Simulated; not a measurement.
# CdN2Cl2GeS4SrLi2, a composed functional: a self-consistent calculation at fixed positions

Program: an electronic-structure code (development build), plane waves with its own PAW datasets. The cell is a stack of two films. It was generated, and needn't be a real material.

## Input

Lengths are in Å, energies in eV and positions fractional. Keys for the starting density, mixing and convergence are left out.

```yaml
crystal:
  lattice:
    - [5.990608, -0.019939, -0.012402]
    - [-0.519598, -5.940735, -0.005935]
    - [-0.019495, 0.011173, 9.387174]
  atoms:
    - { symbol: Cd, position: [0.526638, 0.119704, 0.313188] }
    - { symbol: "N", position: [0.274798, 0.38282, 0.315776] }
    - { symbol: "N", position: [0.772177, 0.860851, 0.305202] }
    - { symbol: Cl, position: [0.785494, 0.378952, 0.102843] }
    - { symbol: Cl, position: [0.282599, 0.882842, 0.106262] }
    - { symbol: Ge, position: [0.301255, 0.653351, 0.857129] }
    - { symbol: S, position: [0.341975, 0.303012, 0.849133] }
    - { symbol: S, position: [0.469208, 0.848147, 0.642447] }
    - { symbol: S, position: [0.955689, 0.707766, 0.844732] }
    - { symbol: S, position: [0.966089, 0.334868, 0.538325] }
    - { symbol: Sr, position: [0.806548, 0.174246, 0.848152] }
    - { symbol: Li, position: [0.290835, 0.181596, 0.588787] }
    - { symbol: Li, position: [0.799897, 0.65629, 0.581949] }
kpoints:
  mp_grid: { grid: [3, 3, 2], shift: [0.5, 0.5, 0.5] }
magnetization:
  spin_polarized: false
scf:
  occupations: { method: fermi_dirac }
  lower_state_search: "off"
hamiltonian:
  pseudopotentials: { kind: paw }
  xc: { exchange: rpw86, correlation: pbe }
basis:
  ecutwfc: 420
```

## Result

- Free energy: -23252.9054 eV per cell, -1788.6850 eV per atom (its zero depends on the PAW datasets)
- Energy extrapolated to zero smearing: -23252.6810 eV per cell
- Valence electrons: 98
- k-points at the start of the run: 9
- Spin: not polarised

Electrons near each atom are the smooth valence density's integral over a sphere (radii in Å: Cd 1.40, N 1.02, Cl 1.28, Ge 1.40, S 1.32, Sr 1.40, Li 1.40). The spheres may overlap, only waves up to 11 Å⁻¹ are summed, and the values aren't ionic charges.

| Atom | Electrons |
|---|---|
| Cd 1 | 18.63 |
| N 2 | 4.15 |
| N 3 | 4.18 |
| Cl 4 | 6.14 |
| Cl 5 | 6.07 |
| Ge 6 | 13.12 |
| S 7 | 5.39 |
| S 8 | 5.20 |
| S 9 | 5.38 |
| S 10 | 5.06 |
| Sr 11 | 8.01 |
| Li 12 | 2.83 |
| Li 13 | 2.72 |

Long-wave Fourier components of the smooth valence density, as its integral over the cell times exp(-iG·r), in electrons:

| h k l | d, Å | Re | Im |
|---|---|---|---|
| 0 0 1 | 9.387 | 5.70 | 0.59 |
| 1 0 0 | 5.970 | -16.3 | -4.24 |
| 0 1 0 | 5.942 | 6.05 | -8.80 |
| 1 0 -1 | 5.047 | -3.50 | -19.4 |
| 1 0 1 | 5.027 | 13.7 | 7.88 |
| 0 1 -1 | 5.026 | 7.08 | 22.7 |
| 0 1 1 | 5.016 | -21.9 | -6.39 |
| 0 0 2 | 4.694 | -18.0 | 22.8 |
| 1 -1 0 | 4.400 | -25.1 | 1.46 |
| 1 1 0 | 4.045 | -4.13 | 12.6 |
| 1 -1 -1 | 3.986 | 8.85 | -3.48 |
| 1 -1 1 | 3.982 | -20.8 | 5.01 |
| 1 1 -1 | 3.721 | 13.7 | -17.1 |
| 1 1 1 | 3.709 | 29.5 | 14.4 |

This state isn't known to be the ground state.
